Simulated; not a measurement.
# Mn2Sb2S4Br2, a composed functional: a self-consistent calculation at fixed positions

Program: an electronic-structure code (development build), plane waves with its own PAW datasets. The cell is strained, with displaced atoms. It was generated, and needn't be a real material.

## Input

Lengths are in Å, energies in eV and positions fractional. Keys for the starting density, mixing and convergence are left out.

```yaml
crystal:
  lattice:
    - [-0.005145, 3.874007, 0.029293]
    - [6.378313, -1.945466, -0.043558]
    - [0.21211, -0.073122, -9.590159]
  atoms:
    - { symbol: Mn, position: [0.012736, 0.001552, 0.479983] }
    - { symbol: Sb, position: [0.29085, 0.601363, 0.803302] }
    - { symbol: Sb, position: [0.701298, 0.424228, 0.196206] }
    - { symbol: S, position: [0.943265, 0.830426, 0.759796] }
    - { symbol: S, position: [0.054632, 0.178837, 0.252718] }
    - { symbol: Br, position: [0.351743, 0.708906, 0.408739] }
    - { symbol: Br, position: [0.601322, 0.265784, 0.550247] }
    - { symbol: S, position: [0.4044, 0.699337, 0.081236] }
    - { symbol: S, position: [0.622646, 0.265494, 0.949143] }
    - { symbol: Mn, position: [0.965651, 0.986682, 0.989629] }
kpoints:
  mp_grid: { grid: [5, 3, 2], shift: [0.0, 0.0, 0.5] }
magnetization:
  spin_polarized: false
scf:
  occupations: { method: fermi_dirac }
  lower_state_search: "off"
hamiltonian:
  pseudopotentials: { kind: paw }
  xc: { exchange: { slater: 0.57, b88: 0.43 }, correlation: lyp }
basis:
  ecutwfc: 420
```

## Result

- Free energy: -29385.8098 eV per cell, -2938.5810 eV per atom (its zero depends on the PAW datasets)
- Energy extrapolated to zero smearing: -29385.5370 eV per cell
- Valence electrons: 98
- k-points at the start of the run: 15
- Spin: not polarised

Electrons near each atom are the smooth valence density's integral over a sphere (radii in Å: Mn 1.40, Sb 1.40, S 1.32, Br 1.40). The spheres may overlap, only waves up to 11 Å⁻¹ are summed, and the values aren't ionic charges.

| Atom | Electrons |
|---|---|
| Mn 1 | 14.05 |
| Sb 2 | 13.01 |
| Sb 3 | 13.02 |
| S 4 | 5.38 |
| S 5 | 5.31 |
| Br 6 | 5.99 |
| Br 7 | 6.00 |
| S 8 | 5.18 |
| S 9 | 5.16 |
| Mn 10 | 14.04 |

Long-wave Fourier components of the smooth valence density, as its integral over the cell times exp(-iG·r), in electrons:

| h k l | d, Å | Re | Im |
|---|---|---|---|
| 0 0 1 | 9.588 | 8.15 | -3.34 |
| 0 1 0 | 6.373 | 5.80 | 2.16 |
| 0 1 1 | 5.374 | -19.0 | 3.76 |
| 0 1 -1 | 5.244 | 5.56 | 0.72 |
| 0 0 2 | 4.794 | 9.82 | 5.97 |
| 0 1 2 | 3.881 | 23.8 | 2.48 |
| 0 1 -2 | 3.783 | 39.6 | -8.15 |
| 1 -1 0 | 3.709 | 15.1 | 0.64 |
| 1 0 0 | 3.704 | 12.9 | 1.10 |
| 1 -1 -1 | 3.485 | 8.13 | 4.73 |
| 1 0 -1 | 3.463 | -13.2 | 3.80 |
| 1 0 1 | 3.447 | 9.70 | 4.86 |
| 1 -1 1 | 3.433 | -9.45 | 0.85 |
| 0 0 3 | 3.196 | -15.1 | -3.00 |

This state isn't known to be the ground state.
